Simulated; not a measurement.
# Li4Se8In4, revPBE: a self-consistent calculation at fixed positions

Program: an electronic-structure code (development build), plane waves with its own PAW datasets. The cell is a crystal's, with a point defect. It was generated, and needn't be a real material. It carries a charge of -2 e.

## Input

Lengths are in Å, energies in eV and positions fractional. Keys for the starting density, mixing and convergence are left out.

```yaml
crystal:
  lattice:
    - [7.136601, 0.004191, 0.00399]
    - [0.005052, 8.602266, 0.004169]
    - [0.003817, 0.003308, 6.82727]
  atoms:
    - { symbol: Li, position: [0.424756, 0.840311, 0.114731] }
    - { symbol: Se, position: [0.576962, 0.093595, 0.60982] }
    - { symbol: Li, position: [0.10324, 0.372753, 0.544509] }
    - { symbol: Li, position: [0.854488, 0.591833, 0.126302] }
    - { symbol: Se, position: [0.930948, 0.643231, 0.54346] }
    - { symbol: Se, position: [0.12764, 0.378592, 0.931709] }
    - { symbol: Se, position: [0.586612, 0.133886, 0.999623] }
    - { symbol: Se, position: [0.403622, 0.86811, 0.520034] }
    - { symbol: Se, position: [0.048863, 0.863956, 0.010059] }
    - { symbol: Se, position: [0.907487, 0.137535, 0.500197] }
    - { symbol: Se, position: [0.415136, 0.361853, 0.47331] }
    - { symbol: Li, position: [0.553179, 0.632613, 0.978961] }
    - { symbol: In, position: [0.068942, 0.870885, 0.638887] }
    - { symbol: In, position: [0.932944, 0.11694, 0.153122] }
    - { symbol: In, position: [0.459392, 0.362479, 0.119043] }
    - { symbol: In, position: [0.537635, 0.654785, 0.644577] }
kpoints:
  mp_grid: { grid: [3, 2, 3], shift: [0.0, 0.5, 0.0] }
magnetization:
  spin_polarized: false
scf:
  occupations: { method: fermi_dirac }
  lower_state_search: "off"
hamiltonian:
  pseudopotentials: { kind: paw }
  xc: revpbe
total_charge: -2
basis:
  ecutwfc: 420
```

## Result

- Free energy: -67010.6081 eV per cell, -4188.1630 eV per atom (its zero depends on the PAW datasets)
- Energy extrapolated to zero smearing: -67010.4941 eV per cell
- Valence electrons: 194
- k-points at the start of the run: 9
- Spin: not polarised

Electrons near each atom are the smooth valence density's integral over a sphere (radii in Å: Li 1.40, Se 1.40, In 1.40). The spheres may overlap, only waves up to 11 Å⁻¹ are summed, and the values aren't ionic charges.

| Atom | Electrons |
|---|---|
| Li 1 | 2.48 |
| Se 2 | 15.10 |
| Li 3 | 2.98 |
| Li 4 | 2.42 |
| Se 5 | 15.24 |
| Se 6 | 14.98 |
| Se 7 | 15.23 |
| Se 8 | 15.45 |
| Se 9 | 15.15 |
| Se 10 | 15.25 |
| Se 11 | 15.17 |
| Li 12 | 3.03 |
| In 13 | 11.75 |
| In 14 | 11.60 |
| In 15 | 11.78 |
| In 16 | 11.75 |

Long-wave Fourier components of the smooth valence density, as the integral over the cell of the density times exp(-iG·r), in electrons:

| h k l | d, Å | Re | Im |
|---|---|---|---|
| 0 1 0 | 8.602 | 20.4 | -13.6 |
| 1 0 0 | 7.137 | -3.09 | -2.42 |
| 0 0 1 | 6.827 | -22.1 | 16.2 |
| 1 1 0 | 5.496 | 14.6 | 31.0 |
| 1 -1 0 | 5.489 | 0.37 | -2.49 |
| 0 1 1 | 5.350 | -20.9 | -14.9 |
| 0 1 -1 | 5.345 | 15.2 | -18.8 |
| 1 0 1 | 4.936 | 14.3 | -6.60 |
| 1 0 -1 | 4.931 | 10.3 | -3.16 |
| 0 2 0 | 4.301 | -10.7 | 1.75 |
| 1 1 1 | 4.284 | 3.42 | -0.34 |
| 1 -1 1 | 4.279 | 7.26 | -13.1 |
| 1 1 -1 | 4.278 | 0.35 | 27.1 |
| 1 -1 -1 | 4.277 | 5.99 | 11.0 |

This state isn't known to be the ground state.
